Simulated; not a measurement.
# Rb3Au3Bi2, r2SCAN: a self-consistent calculation at fixed positions

Program: an electronic-structure code (development build), plane waves with its own PAW datasets. The cell is a known structure type with other elements put in, at an estimated volume. It was generated, and needn't be a real material.

## Input

Lengths are in Å, energies in eV and positions fractional. Keys for the starting density, mixing and convergence are left out.

```yaml
crystal:
  lattice:
    - [3.292261, 5.702362, 0.0]
    - [-3.292261, 5.702362, 0.0]
    - [-3.292261, 1.900784, 7.388809]
  atoms:
    - { symbol: Rb, position: [0.5, 0.0, 0.5] }
    - { symbol: Rb, position: [0.0813, 0.8374, 0.2439] }
    - { symbol: Rb, position: [0.9187, 0.1626, 0.7561] }
    - { symbol: Au, position: [0.5, 0.5, 0.0] }
    - { symbol: Au, position: [0.0, 0.5, 0.0] }
    - { symbol: Au, position: [0.5, 0.0, 0.0] }
    - { symbol: Bi, position: [0.2471, 0.5058, 0.7413] }
    - { symbol: Bi, position: [0.7529, 0.4942, 0.2587] }
kpoints:
  mp_grid: { grid: [3, 4, 3], shift: [0.0, 0.5, 0.5] }
magnetization:
  spin_polarized: false
scf:
  occupations: { method: fermi_dirac, width: 0.0102 }
  lower_state_search: "off"
hamiltonian:
  pseudopotentials: { kind: paw }
  xc: r2scan
basis:
  ecutwfc: 500
```

## Result

- Free energy: -74150.0880 eV per cell, -9268.7610 eV per atom (its zero depends on the PAW datasets)
- Energy extrapolated to zero smearing: -74150.0880 eV per cell
- Valence electrons: 114
- k-points at the start of the run: 18
- Spin: not polarised

Electrons near each atom are the smooth valence density's integral over a sphere (radii in Å: Rb 1.40, Au 1.40, Bi 1.40). The spheres may overlap, only waves up to 11 Å⁻¹ are summed, and the values aren't ionic charges.

| Atom | Electrons |
|---|---|
| Rb 1 | 7.44 |
| Rb 2 | 7.47 |
| Rb 3 | 7.47 |
| Au 4 | 17.86 |
| Au 5 | 17.86 |
| Au 6 | 17.86 |
| Bi 7 | 13.04 |
| Bi 8 | 13.04 |

Long-wave Fourier components of the smooth valence density, as its integral over the cell times exp(-iG·r), in electrons:

| h k l | d, Å | Re | Im |
|---|---|---|---|
| 0 0 1 | 7.389 | 44.1 | 0.00 |
| 1 0 0 | 5.523 | -10.8 | 0.00 |
| 1 1 0 | 5.523 | -10.8 | 0.00 |
| 0 1 1 | 5.523 | -10.8 | 0.00 |
| 1 0 -1 | 5.071 | -26.2 | 0.00 |
| 0 1 0 | 5.071 | -26.2 | 0.00 |
| 1 1 1 | 5.071 | -26.2 | 0.00 |
| 1 0 1 | 3.974 | 6.47 | 0.00 |
| 1 1 -1 | 3.974 | 6.47 | 0.00 |
| 0 1 2 | 3.974 | 6.47 | 0.00 |
| 0 0 2 | 3.694 | 16.7 | 0.00 |
| 0 1 -1 | 3.500 | -24.5 | 0.00 |
| 1 0 -2 | 3.500 | -24.5 | 0.00 |
| 1 1 2 | 3.500 | -24.5 | 0.00 |

This state isn't known to be the ground state.
